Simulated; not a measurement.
# H6Yb2Ni2, PBE: a self-consistent calculation at fixed positions

Program: an electronic-structure code (development build), plane waves with its own PAW datasets. The cell is a known structure type with other elements put in, at an estimated volume. It was generated, and needn't be a real material.

## Input

Lengths are in Å, energies in eV and positions fractional. Keys for the starting density, mixing and convergence are left out.

```yaml
crystal:
  lattice:
    - [3.46921625, 0.0, 0.0]
    - [0.0, 3.46921625, 0.0]
    - [0.0, 0.0, 6.9384325]
  atoms:
    - { symbol: H, position: [0.5, 0.0, 0.0] }
    - { symbol: H, position: [0.5, 0.0, 0.5] }
    - { symbol: H, position: [0.0, 0.5, 0.0] }
    - { symbol: H, position: [0.0, 0.5, 0.5] }
    - { symbol: H, position: [0.0, 0.0, 0.25] }
    - { symbol: H, position: [0.0, 0.0, 0.75] }
    - { symbol: Yb, position: [0.5, 0.5, 0.25] }
    - { symbol: Yb, position: [0.5, 0.5, 0.75] }
    - { symbol: Ni, position: [0.0, 0.0, 0.0] }
    - { symbol: Ni, position: [0.0, 0.0, 0.5] }
kpoints:
  mp_grid: { grid: [5, 5, 3], shift: [0.5, 0.5, 0.0] }
magnetization:
  spin_polarized: true
scf:
  occupations: { method: fermi_dirac }
hamiltonian:
  pseudopotentials: { kind: paw }
  xc: pbe
basis:
  ecutwfc: 420
```

## Result

- Free energy: -39369.5270 eV per cell, -3936.9527 eV per atom (its zero depends on the PAW datasets)
- Energy extrapolated to zero smearing: -39369.4448 eV per cell
- Valence electrons: 90
- k-points at the start of the run: 12
- Spin: collinear, with every site's spin moment under 0.01 μB

Electrons near each atom are the smooth valence density's integral over a sphere (radii in Å: H 0.66, Yb 1.40, Ni 1.38). The spheres may overlap, only waves up to 11 Å⁻¹ are summed, and the values aren't ionic charges.

| Atom | Electrons |
|---|---|
| H 1 | 0.69 |
| H 2 | 0.69 |
| H 3 | 0.69 |
| H 4 | 0.69 |
| H 5 | 0.69 |
| H 6 | 0.69 |
| Yb 7 | 22.15 |
| Yb 8 | 22.15 |
| Ni 9 | 18.13 |
| Ni 10 | 18.13 |

Long-wave Fourier components of the smooth valence density, as its integral over the cell times exp(-iG·r), in electrons:

| h k l | d, Å | Re | Im |
|---|---|---|---|
| 0 0 2 | 3.469 | -5.03 | 0.00 |
| 0 1 0 | 3.469 | -5.04 | 0.00 |
| 1 0 0 | 3.469 | -5.04 | 0.00 |
| 0 1 2 | 2.453 | 52.0 | 0.00 |
| 0 1 -2 | 2.453 | 52.0 | 0.00 |
| 1 0 2 | 2.453 | 52.0 | 0.00 |
| 1 0 -2 | 2.453 | 52.0 | 0.00 |
| 1 1 0 | 2.453 | 51.9 | 0.00 |
| 1 -1 0 | 2.453 | 51.9 | 0.00 |
| 1 1 2 | 2.003 | -5.64 | 0.00 |
| 1 1 -2 | 2.003 | -5.64 | 0.00 |
| 1 -1 2 | 2.003 | -5.64 | 0.00 |
| 1 -1 -2 | 2.003 | -5.64 | 0.00 |
| 0 0 4 | 1.735 | 40.4 | 0.00 |

This state isn't known to be the ground state.
